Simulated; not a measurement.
# CuPtO2, HSE06: a self-consistent calculation at fixed positions

Program: an electronic-structure code (development build), plane waves with its own PAW datasets. The cell is a known structure type with other elements put in, then strained and with its atoms displaced. It was generated, and needn't be a real material.

## Input

Lengths are in Å, energies in eV and positions fractional. Keys for the starting density, mixing and convergence are left out.

```yaml
crystal:
  lattice:
    - [0.801234, -3.053214, 0.001008]
    - [-0.000551, 1.632645, -2.703514]
    - [5.411025, 3.054066, 0.000774]
  atoms:
    - { symbol: Cu, position: [0.99126, 0.988497, 0.001058], spin: 1.0 }
    - { symbol: Pt, position: [0.489618, 0.512321, 0.489505] }
    - { symbol: O, position: [0.160553, 0.958156, 0.336003] }
    - { symbol: O, position: [0.882964, 0.175528, 0.667565] }
kpoints:
  mp_grid: { grid: [7, 7, 3], shift: [0, 0, 0] }
magnetization:
  spin_polarized: true
scf:
  occupations: { method: fermi_dirac }
hamiltonian:
  pseudopotentials: { kind: paw }
  xc: hse06
basis:
  ecutwfc: 420
```

## Result

- Free energy: -20278.7573 eV per cell, -5069.6893 eV per atom (its zero depends on the PAW datasets)
- Energy extrapolated to zero smearing: -20278.7523 eV per cell
- Valence electrons: 49
- k-points at the start of the run: 74
- Spin: collinear
- Total spin moment of the cell: about 1.0 μB

Electrons near each atom are the smooth valence density's integral over a sphere (radii in Å: Cu 1.40, Pt 1.40, O 0.95). The spheres may overlap, only waves up to 11 Å⁻¹ are summed, and the values aren't ionic charges. The spin moments are the program's own, from other spheres that don't overlap.

| Atom | Electrons | Spin moment, μB |
|---|---|---|
| Cu 1 | 18.46 | 0.04 |
| Pt 2 | 17.39 | 0.45 |
| O 3 | 5.79 | 0.12 |
| O 4 | 5.71 | 0.12 |

Long-wave Fourier components of the smooth valence density, as its integral over the cell times exp(-iG·r), in electrons:

| h k l | d, Å | Re | Im |
|---|---|---|---|
| 0 0 1 | 5.940 | -3.56 | -1.06 |
| 0 0 2 | 2.970 | 20.7 | 1.30 |
| 0 1 0 | 2.703 | 9.97 | -0.85 |
| 1 -1 -1 | 2.703 | 10.9 | 1.18 |
| 1 0 0 | 2.701 | 9.42 | -0.59 |
| 1 -1 0 | 2.614 | 23.1 | 1.17 |
| 0 1 1 | 2.614 | 24.2 | 0.22 |
| 1 0 -1 | 2.613 | 25.6 | 0.48 |
| 0 1 -1 | 2.331 | 14.6 | 2.53 |
| 1 -1 -2 | 2.331 | 14.9 | -1.86 |
| 1 0 1 | 2.329 | 13.9 | 2.74 |
| 1 -1 1 | 2.170 | -0.59 | -3.39 |
| 1 0 -2 | 2.169 | -1.45 | 2.06 |
| 0 1 2 | 2.169 | -0.75 | 2.94 |

This state isn't known to be the ground state.
